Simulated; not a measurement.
# Sn4Te4Pd6, PBEsol: a self-consistent calculation at fixed positions

Program: an electronic-structure code (development build), plane waves with its own PAW datasets. The cell is a known structure type with other elements put in, at an estimated volume. It was generated, and needn't be a real material.

## Input

Lengths are in Å, energies in eV and positions fractional. Keys for the starting density, mixing and convergence are left out.

```yaml
crystal:
  lattice:
    - [8.458401, 0.0, 0.0]
    - [0.0, 5.841008, 0.0]
    - [0.0, 0.0, 6.214008]
  atoms:
    - { symbol: Sn, position: [0.25, 0.75, 0.8069] }
    - { symbol: Sn, position: [0.75, 0.25, 0.1931] }
    - { symbol: Sn, position: [0.25, 0.25, 0.2571] }
    - { symbol: Sn, position: [0.75, 0.75, 0.7429] }
    - { symbol: Te, position: [0.9558, 0.25, 0.6656] }
    - { symbol: Te, position: [0.5442, 0.25, 0.6656] }
    - { symbol: Te, position: [0.4558, 0.75, 0.3344] }
    - { symbol: Te, position: [0.0442, 0.75, 0.3344] }
    - { symbol: Pd, position: [0.25, 0.25, 0.7826] }
    - { symbol: Pd, position: [0.75, 0.75, 0.2174] }
    - { symbol: Pd, position: [0.0, 0.0, 0.0] }
    - { symbol: Pd, position: [0.5, 0.5, 0.0] }
    - { symbol: Pd, position: [0.5, 0.0, 0.0] }
    - { symbol: Pd, position: [0.0, 0.5, 0.0] }
kpoints:
  mp_grid: { grid: [2, 3, 3], shift: [0.0, 0.0, 0.5] }
magnetization:
  spin_polarized: false
scf:
  occupations: { method: fermi_dirac }
  lower_state_search: "off"
hamiltonian:
  pseudopotentials: { kind: paw }
  xc: pbesol
basis:
  ecutwfc: 420
```

## Result

- Free energy: -92850.4590 eV per cell, -6632.1756 eV per atom (its zero depends on the PAW datasets)
- Energy extrapolated to zero smearing: -92850.3907 eV per cell
- Valence electrons: 228
- k-points at the start of the run: 8
- Spin: not polarised

Electrons near each atom are the smooth valence density's integral over a sphere (radii in Å: Sn 1.40, Te 1.40, Pd 1.40). The spheres may overlap, only waves up to 11 Å⁻¹ are summed, and the values aren't ionic charges.

| Atom | Electrons |
|---|---|
| Sn 1 | 12.15 |
| Sn 2 | 12.15 |
| Sn 3 | 12.07 |
| Sn 4 | 12.07 |
| Te 5 | 14.20 |
| Te 6 | 14.20 |
| Te 7 | 14.20 |
| Te 8 | 14.20 |
| Pd 9 | 17.39 |
| Pd 10 | 17.39 |
| Pd 11 | 17.46 |
| Pd 12 | 17.46 |
| Pd 13 | 17.46 |
| Pd 14 | 17.46 |

Long-wave Fourier components of the smooth valence density, as its integral over the cell times exp(-iG·r), in electrons:

| h k l | d, Å | Re | Im |
|---|---|---|---|
| 0 0 1 | 6.214 | 50.4 | 0.00 |
| 1 0 1 | 5.008 | 16.3 | 0.00 |
| 1 0 -1 | 5.008 | -16.3 | 0.00 |
| 1 1 0 | 4.806 | -16.3 | 0.00 |
| 1 -1 0 | 4.806 | 16.3 | 0.00 |
| 0 1 1 | 4.256 | 29.3 | 0.00 |
| 0 1 -1 | 4.256 | -29.3 | 0.00 |
| 2 0 0 | 4.229 | 27.9 | 0.00 |
| 1 1 1 | 3.802 | -4.08 | 0.00 |
| 1 1 -1 | 3.802 | -4.08 | 0.00 |
| 1 -1 1 | 3.802 | 4.08 | 0.00 |
| 1 -1 -1 | 3.802 | 4.08 | 0.00 |
| 2 0 1 | 3.496 | 22.8 | 0.00 |
| 2 0 -1 | 3.496 | 22.8 | 0.00 |

This state isn't known to be the ground state.
